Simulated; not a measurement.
# Ge4Sc4, r2SCAN: a self-consistent calculation at fixed positions

Program: an electronic-structure code (development build), plane waves with its own PAW datasets. The cell is a known structure type with other elements put in, at an estimated volume. It was generated, and needn't be a real material.

## Input

Lengths are in Å, energies in eV and positions fractional. Keys for the starting density, mixing and convergence are left out.

```yaml
crystal:
  lattice:
    - [7.829664, 0.0, 0.0]
    - [0.0, 3.851576, 0.0]
    - [0.0, 0.0, 5.688706]
  atoms:
    - { symbol: Ge, position: [0.038, 0.25, 0.627] }
    - { symbol: Ge, position: [0.462, 0.75, 0.127] }
    - { symbol: Ge, position: [0.538, 0.25, 0.873] }
    - { symbol: Ge, position: [0.962, 0.75, 0.373] }
    - { symbol: Sc, position: [0.1791, 0.25, 0.1169] }
    - { symbol: Sc, position: [0.3209, 0.75, 0.6169] }
    - { symbol: Sc, position: [0.6791, 0.25, 0.3831] }
    - { symbol: Sc, position: [0.8209, 0.75, 0.8831] }
kpoints:
  mp_grid: { grid: [3, 5, 3], shift: [0.5, 0.5, 0.0] }
magnetization:
  spin_polarized: false
scf:
  occupations: { method: fermi_dirac }
  lower_state_search: "off"
hamiltonian:
  pseudopotentials: { kind: paw }
  xc: r2scan
basis:
  ecutwfc: 500
```

## Result

- Free energy: -25780.1614 eV per cell, -3222.5202 eV per atom (its zero depends on the PAW datasets)
- Energy extrapolated to zero smearing: -25780.0754 eV per cell
- Valence electrons: 100
- k-points at the start of the run: 12
- Spin: not polarised

Electrons near each atom are the smooth valence density's integral over a sphere (radii in Å: Ge 1.40, Sc 1.40). The spheres may overlap, only waves up to 11 Å⁻¹ are summed, and the values aren't ionic charges.

| Atom | Electrons |
|---|---|
| Ge 1 | 13.13 |
| Ge 2 | 13.13 |
| Ge 3 | 13.13 |
| Ge 4 | 13.13 |
| Sc 5 | 9.38 |
| Sc 6 | 9.38 |
| Sc 7 | 9.38 |
| Sc 8 | 9.38 |

Long-wave Fourier components of the smooth valence density, as the integral over the cell of the density times exp(-iG·r), in electrons:

| h k l | d, Å | Re | Im |
|---|---|---|---|
| 1 0 1 | 4.602 | -21.1 | 0.00 |
| 1 0 -1 | 4.602 | -21.1 | 0.00 |
| 2 0 0 | 3.915 | 20.1 | 0.00 |
| 2 0 1 | 3.225 | -0.50 | 0.00 |
| 2 0 -1 | 3.225 | 0.50 | 0.00 |
| 0 1 1 | 3.189 | 11.2 | 0.00 |
| 0 1 -1 | 3.189 | -11.2 | 0.00 |
| 1 1 1 | 2.954 | -10.1 | 0.00 |
| 1 1 -1 | 2.954 | -10.1 | 0.00 |
| 1 -1 1 | 2.954 | 10.1 | 0.00 |
| 1 -1 -1 | 2.954 | 10.1 | 0.00 |
| 0 0 2 | 2.844 | 1.31 | 0.00 |
| 2 1 0 | 2.746 | -34.8 | 0.00 |
| 2 -1 0 | 2.746 | 34.8 | 0.00 |

This state isn't known to be the ground state.
